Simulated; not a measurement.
# Ho2H4, PBE +U: a self-consistent calculation at fixed positions

Program: an electronic-structure code (development build), plane waves with its own PAW datasets. The cell is a known structure type with other elements put in, at an estimated volume. It was generated, and needn't be a real material.

## Input

Lengths are in Å, energies in eV and positions fractional. Keys for the starting density, mixing and convergence are left out.

```yaml
crystal:
  lattice:
    - [2.57977676, 2.57977676, 5.15955353]
    - [-2.57977676, 2.57977676, 0.0]
    - [2.57977676, 2.57977676, 0.0]
  atoms:
    - { symbol: Ho, position: [0.0, 0.0, 0.0] }
    - { symbol: Ho, position: [0.5, 0.5, 0.0] }
    - { symbol: H, position: [0.25, 0.0, 0.25] }
    - { symbol: H, position: [0.75, 0.5, 0.25] }
    - { symbol: H, position: [0.25, 0.5, 0.75] }
    - { symbol: H, position: [0.75, 0.0, 0.75] }
kpoints:
  mp_grid: { grid: [4, 5, 6], shift: [0.0, 0.0, 0.5] }
magnetization:
  spin_polarized: true
scf:
  occupations: { method: fermi_dirac }
hamiltonian:
  pseudopotentials: { kind: paw }
  xc: pbe
  hubbard:
    projectors: all-electron-ortho-atomic
    sites: [{ species: Ho, l: f, u: 4.53, j: 0.71 }]
basis:
  ecutwfc: 420
```

## Result

- Free energy: -22706.9921 eV per cell, -3784.4987 eV per atom (its zero depends on the PAW datasets)
- Energy extrapolated to zero smearing: -22706.9621 eV per cell
- Valence electrons: 46
- k-points at the start of the run: 60 (the crystal's symmetry wasn't imposed)
- Spin: collinear
- Total spin moment of the cell: about 0.0 μB

Electrons near each atom are the smooth valence density's integral over a sphere (radii in Å: Ho 1.40, H 0.66). The spheres may overlap, only waves up to 11 Å⁻¹ are summed, and the values aren't ionic charges. The spin moments are the program's own, from other spheres that don't overlap.

| Atom | Electrons | Spin moment, μB |
|---|---|---|
| Ho 1 | 18.80 | -3.94 |
| Ho 2 | 18.80 | 3.94 |
| H 3 | 0.70 | 0.00 |
| H 4 | 0.70 | 0.00 |
| H 5 | 0.70 | 0.00 |
| H 6 | 0.70 | 0.00 |

Long-wave Fourier components of the smooth valence density, as its integral over the cell times exp(-iG·r), in electrons:

| h k l | d, Å | Re | Im |
|---|---|---|---|
| 0 0 1 | 2.979 | 26.6 | 0.00 |
| 1 1 0 | 2.979 | 26.6 | 0.00 |
| 1 -1 0 | 2.979 | 26.6 | 0.00 |
| 2 0 1 | 2.979 | 26.6 | 0.00 |
| 2 0 0 | 2.580 | 21.3 | 0.00 |
| 1 1 1 | 2.580 | 21.3 | 0.00 |
| 1 -1 1 | 2.580 | 21.3 | 0.00 |
| 1 1 -1 | 1.824 | 18.1 | 0.00 |
| 1 -1 -1 | 1.824 | 18.1 | 0.00 |
| 3 1 1 | 1.824 | 18.1 | 0.00 |
| 3 -1 1 | 1.824 | 18.1 | 0.00 |
| 0 2 0 | 1.824 | 18.1 | 0.00 |
| 2 0 2 | 1.824 | 18.1 | 0.00 |
| 2 0 -1 | 1.556 | 12.7 | 0.00 |

This state isn't known to be the ground state. An open f shell has many self-consistent states, and a run often ends in a higher one.
